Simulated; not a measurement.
# Mg2H2P6, PBE: a self-consistent calculation at fixed positions

Program: an electronic-structure code (development build), plane waves with its own PAW datasets. The cell is a known structure type with other elements put in, at an estimated volume. It was generated, and needn't be a real material.

## Input

Lengths are in Å, energies in eV and positions fractional. Keys for the starting density, mixing and convergence are left out.

```yaml
crystal:
  lattice:
    - [2.73149, 4.731078, 0.0]
    - [-2.73149, 4.731078, 0.0]
    - [0.0, -3.154048, 5.90221]
  atoms:
    - { symbol: Mg, position: [0.0, 0.0, 0.0] }
    - { symbol: Mg, position: [0.5, 0.5, 0.5] }
    - { symbol: H, position: [0.25, 0.25, 0.75] }
    - { symbol: H, position: [0.75, 0.75, 0.25] }
    - { symbol: P, position: [0.529, 0.971, 0.75] }
    - { symbol: P, position: [0.25, 0.529, 0.75] }
    - { symbol: P, position: [0.971, 0.25, 0.75] }
    - { symbol: P, position: [0.471, 0.029, 0.25] }
    - { symbol: P, position: [0.75, 0.471, 0.25] }
    - { symbol: P, position: [0.029, 0.75, 0.25] }
kpoints:
  mp_grid: { grid: [4, 4, 3], shift: [0.0, 0.0, 0.0] }
magnetization:
  spin_polarized: false
scf:
  occupations: { method: fermi_dirac }
  lower_state_search: "off"
hamiltonian:
  pseudopotentials: { kind: paw }
  xc: pbe
basis:
  ecutwfc: 420
```

## Result

- Free energy: -8405.3077 eV per cell, -840.5308 eV per atom (its zero depends on the PAW datasets)
- Energy extrapolated to zero smearing: -8405.2293 eV per cell
- Valence electrons: 52
- k-points at the start of the run: 17
- Spin: not polarised

Electrons near each atom are the smooth valence density's integral over a sphere (radii in Å: Mg 1.40, H 0.66, P 1.39). The spheres may overlap, only waves up to 11 Å⁻¹ are summed, and the values aren't ionic charges.

| Atom | Electrons |
|---|---|
| Mg 1 | 9.48 |
| Mg 2 | 9.48 |
| H 3 | 0.89 |
| H 4 | 0.89 |
| P 5 | 4.47 |
| P 6 | 4.47 |
| P 7 | 4.47 |
| P 8 | 4.47 |
| P 9 | 4.47 |
| P 10 | 4.47 |

Long-wave Fourier components of the smooth valence density, as its integral over the cell times exp(-iG·r), in electrons:

| h k l | d, Å | Re | Im |
|---|---|---|---|
| 1 0 -1 | 4.173 | 11.0 | 0.00 |
| 0 1 -1 | 4.173 | 11.0 | 0.00 |
| 1 1 0 | 4.173 | 11.0 | 0.00 |
| 1 0 1 | 3.232 | 18.6 | 0.00 |
| 1 1 -2 | 3.232 | 18.6 | 0.00 |
| 0 1 1 | 3.232 | 18.6 | 0.00 |
| 0 0 2 | 2.951 | 3.27 | 0.00 |
| 1 -1 0 | 2.732 | 11.1 | 0.00 |
| 2 1 -1 | 2.732 | 11.1 | 0.00 |
| 1 2 -1 | 2.732 | 11.1 | 0.00 |
| 2 1 -2 | 2.479 | -4.67 | 0.00 |
| 1 2 -2 | 2.479 | 4.67 | 0.00 |
| 1 -1 1 | 2.479 | -4.67 | 0.00 |
| 1 -1 -1 | 2.479 | 4.67 | 0.00 |

This state isn't known to be the ground state.
